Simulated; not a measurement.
# Zn2Se2, a composed functional: a self-consistent calculation at fixed positions

Program: an electronic-structure code (development build), plane waves with its own PAW datasets. The cell is strained, with displaced atoms. It was generated, and needn't be a real material.

## Input

Lengths are in Å, energies in eV and positions fractional. Keys for the starting density, mixing and convergence are left out.

```yaml
crystal:
  lattice:
    - [-2.766545, 5.53607, 2.696865]
    - [2.712497, -0.048487, 2.739792]
    - [2.719906, 2.772663, -0.055896]
  atoms:
    - { symbol: Zn, position: [0.937435, 0.958425, 0.957116] }
    - { symbol: Zn, position: [0.495915, 0.492263, 0.012743] }
    - { symbol: Se, position: [0.138451, 0.456455, 0.24157] }
    - { symbol: Se, position: [0.594469, 0.932349, 0.25563] }
kpoints:
  mp_grid: { grid: [3, 5, 6], shift: [0.0, 0.0, 0.0] }
magnetization:
  spin_polarized: false
scf:
  occupations: { method: methfessel_paxton, width: 0.0706 }
  lower_state_search: "off"
hamiltonian:
  pseudopotentials: { kind: paw }
  xc:
    exchange: { pbe: { weight: 1.0, kappa: 0.476, mu: 0.1961 } }
    correlation: lda
basis:
  ecutwfc: 420
```

## Result

- Free energy: -17652.6410 eV per cell, -4413.1602 eV per atom (its zero depends on the PAW datasets)
- Energy extrapolated to zero smearing: -17652.6410 eV per cell
- Valence electrons: 56
- k-points at the start of the run: 46
- Spin: not polarised

Electrons near each atom are the smooth valence density's integral over a sphere (radii in Å: Zn 1.40, Se 1.40). The spheres may overlap, only waves up to 11 Å⁻¹ are summed, and the values aren't ionic charges.

| Atom | Electrons |
|---|---|
| Zn 1 | 11.43 |
| Zn 2 | 11.79 |
| Se 3 | 15.23 |
| Se 4 | 15.49 |

Long-wave Fourier components of the smooth valence density, as its integral over the cell times exp(-iG·r), in electrons:

| h k l | d, Å | Re | Im |
|---|---|---|---|
| 1 0 0 | 6.348 | -3.41 | 0.81 |
| 1 0 1 | 3.369 | -3.56 | 7.41 |
| 0 1 0 | 3.340 | -0.90 | 3.50 |
| 0 1 1 | 3.275 | -0.48 | 4.93 |
| 0 0 1 | 3.217 | 17.3 | -21.3 |
| 1 -1 0 | 3.206 | 6.62 | 21.1 |
| 2 0 0 | 3.174 | 17.1 | -15.2 |
| 1 1 1 | 3.132 | 21.9 | 27.4 |
| 2 0 1 | 2.782 | -8.05 | 4.46 |
| 1 1 0 | 2.756 | -4.33 | 13.0 |
| 1 -1 -1 | 2.729 | -2.17 | -10.1 |
| 2 -1 0 | 2.543 | 2.68 | 2.86 |
| 1 0 -1 | 2.542 | 2.51 | -2.24 |
| 2 1 1 | 2.498 | -3.16 | 2.04 |

This state isn't known to be the ground state.
